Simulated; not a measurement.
# Ga3GeO8H4, a composed functional: a self-consistent calculation at fixed positions

Program: an electronic-structure code (development build), plane waves with its own PAW datasets. The cell is a crystal's, with a point defect. It was generated, and needn't be a real material.

## Input

Lengths are in Å, energies in eV and positions fractional. Keys for the starting density, mixing and convergence are left out.

```yaml
crystal:
  lattice:
    - [9.372714, -0.00143, -0.028646]
    - [-0.000434, 2.92536, -0.002016]
    - [-0.013216, -0.003063, 4.411055]
  atoms:
    - { symbol: Ga, position: [0.359825, 0.196296, 0.576023] }
    - { symbol: Ge, position: [0.142364, 0.720052, 0.05443] }
    - { symbol: Ga, position: [0.847954, 0.222291, 0.962874] }
    - { symbol: Ga, position: [0.632719, 0.775482, 0.446901] }
    - { symbol: O, position: [0.185422, 0.270716, 0.311804] }
    - { symbol: O, position: [0.302094, 0.797483, 0.81078] }
    - { symbol: O, position: [0.70919, 0.20851, 0.210655] }
    - { symbol: O, position: [0.809886, 0.784749, 0.669832] }
    - { symbol: O, position: [0.445807, 0.759518, 0.309715] }
    - { symbol: O, position: [0.060186, 0.25943, 0.778277] }
    - { symbol: O, position: [0.944655, 0.744786, 0.202783] }
    - { symbol: O, position: [0.554804, 0.248976, 0.728577] }
    - { symbol: H, position: [0.425325, 0.737011, 0.115882] }
    - { symbol: H, position: [0.083855, 0.263451, 0.5964] }
    - { symbol: H, position: [0.930147, 0.761716, 0.404023] }
    - { symbol: H, position: [0.587881, 0.268862, 0.896258] }
kpoints:
  mp_grid: { grid: [2, 6, 4], shift: [0.5, 0.5, 0.5] }
magnetization:
  spin_polarized: false
scf:
  occupations: { method: fermi_dirac, width: 0.0134 }
  lower_state_search: "off"
hamiltonian:
  pseudopotentials: { kind: paw }
  xc: { exchange: r2scan, correlation: pbe }
total_charge: -1
basis:
  ecutwfc: 500
```

## Result

- Free energy: -20268.3196 eV per cell, -1266.7700 eV per atom (its zero depends on the PAW datasets)
- Energy extrapolated to zero smearing: -20268.3177 eV per cell
- Valence electrons: 106
- k-points at the start of the run: 24
- Spin: not polarised

Electrons near each atom are the smooth valence density's integral over a sphere (radii in Å: Ga 1.40, Ge 1.40, O 0.95, H 0.66). The spheres may overlap, only waves up to 11 Å⁻¹ are summed, and the values aren't ionic charges.

| Atom | Electrons |
|---|---|
| Ga 1 | 13.71 |
| Ge 2 | 14.43 |
| Ga 3 | 13.54 |
| Ga 4 | 13.47 |
| O 5 | 5.93 |
| O 6 | 6.02 |
| O 7 | 6.01 |
| O 8 | 5.87 |
| O 9 | 6.16 |
| O 10 | 6.16 |
| O 11 | 6.13 |
| O 12 | 6.21 |
| H 13 | 1.34 |
| H 14 | 1.53 |
| H 15 | 1.28 |
| H 16 | 1.63 |

Long-wave Fourier components of the smooth valence density, as its integral over the cell times exp(-iG·r), in electrons:

| h k l | d, Å | Re | Im |
|---|---|---|---|
| 1 0 0 | 9.373 | 0.40 | -0.64 |
| 2 0 0 | 4.686 | -8.06 | -1.33 |
| 0 0 1 | 4.411 | 0.03 | 0.05 |
| 1 0 -1 | 4.000 | 22.4 | 1.76 |
| 1 0 1 | 3.982 | 26.9 | -2.87 |
| 2 0 -1 | 3.222 | 8.23 | -0.23 |
| 2 0 1 | 3.202 | -12.9 | -0.12 |
| 3 0 0 | 3.124 | -4.06 | -2.14 |
| 0 1 0 | 2.925 | 6.83 | 0.81 |
| 1 -1 0 | 2.793 | -5.43 | 2.75 |
| 1 1 0 | 2.792 | -2.71 | 2.47 |
| 3 0 -1 | 2.557 | -20.6 | -3.33 |
| 3 0 1 | 2.542 | -21.0 | 1.33 |
| 2 -1 0 | 2.482 | -12.9 | 3.63 |

This state isn't known to be the ground state.
